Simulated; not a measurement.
# Ho4Bi4, PBE: a self-consistent calculation at fixed positions

Program: an electronic-structure code (development build), plane waves with its own PAW datasets. The cell is strained, with displaced atoms. It was generated, and needn't be a real material.

## Input

Lengths are in Å, energies in eV and positions fractional. Keys for the starting density, mixing and convergence are left out.

```yaml
crystal:
  lattice:
    - [-3.246318, 3.11597, 6.117571]
    - [3.184951, -3.156217, 6.107012]
    - [3.257802, 3.178261, -0.025403]
  atoms:
    - { symbol: Ho, position: [0.966907, 0.035011, 0.966999], spin: 4.0 }
    - { symbol: Ho, position: [0.96601, 0.509255, 0.558694], spin: -4.0 }
    - { symbol: Ho, position: [0.490179, 0.035292, 0.458748], spin: 4.0 }
    - { symbol: Ho, position: [0.465873, 0.490497, 0.989896], spin: -4.0 }
    - { symbol: Bi, position: [0.234638, 0.287949, 0.04681] }
    - { symbol: Bi, position: [0.228928, 0.764743, 0.4023] }
    - { symbol: Bi, position: [0.725644, 0.287027, 0.503559] }
    - { symbol: Bi, position: [0.747411, 0.745114, 0.996098] }
kpoints:
  mp_grid: { grid: [3, 3, 4], shift: [0.5, 0.5, 0.0] }
magnetization:
  spin_polarized: true
scf:
  occupations: { method: gaussian, width: 0.0703 }
hamiltonian:
  pseudopotentials: { kind: paw }
  xc: pbe
basis:
  ecutwfc: 420
```

## Result

- Free energy: -94868.0918 eV per cell, -11858.5115 eV per atom (its zero depends on the PAW datasets)
- Energy extrapolated to zero smearing: -94868.0731 eV per cell
- Valence electrons: 144
- k-points at the start of the run: 19
- Spin: collinear
- Total spin moment of the cell: about -0.1 μB

Electrons near each atom are the smooth valence density's integral over a sphere (radii in Å: Ho 1.40, Bi 1.40). The spheres may overlap, only waves up to 11 Å⁻¹ are summed, and the values aren't ionic charges. The spin moments are the program's own, from other spheres that don't overlap.

| Atom | Electrons | Spin moment, μB |
|---|---|---|
| Ho 1 | 18.81 | 3.58 |
| Ho 2 | 18.91 | -3.64 |
| Ho 3 | 18.82 | 3.58 |
| Ho 4 | 18.95 | -3.62 |
| Bi 5 | 13.18 | 0.00 |
| Bi 6 | 12.99 | 0.00 |
| Bi 7 | 13.18 | 0.00 |
| Bi 8 | 13.04 | 0.00 |

Long-wave Fourier components of the smooth valence density, as its integral over the cell times exp(-iG·r), in electrons:

| h k l | d, Å | Re | Im |
|---|---|---|---|
| 1 0 0 | 7.245 | 0.42 | 2.77 |
| 0 1 0 | 7.230 | -6.27 | -7.69 |
| 1 1 0 | 6.112 | -0.14 | 5.55 |
| 0 0 1 | 4.550 | 2.86 | -2.90 |
| 1 -1 0 | 4.490 | 0.09 | -2.82 |
| 1 0 -1 | 3.900 | 12.8 | -14.4 |
| 0 1 1 | 3.874 | 0.58 | -6.83 |
| 0 1 -1 | 3.828 | -4.26 | 7.80 |
| 1 0 1 | 3.807 | -9.19 | 6.88 |
| 2 1 0 | 3.714 | 4.45 | -11.1 |
| 1 2 0 | 3.708 | 3.39 | -1.56 |
| 1 1 -1 | 3.670 | 19.9 | 5.43 |
| 1 1 1 | 3.630 | 23.6 | 4.78 |
| 2 0 0 | 3.623 | 19.1 | 13.0 |

This state isn't known to be the ground state. An open f shell has many self-consistent states, and a run often ends in a higher one.
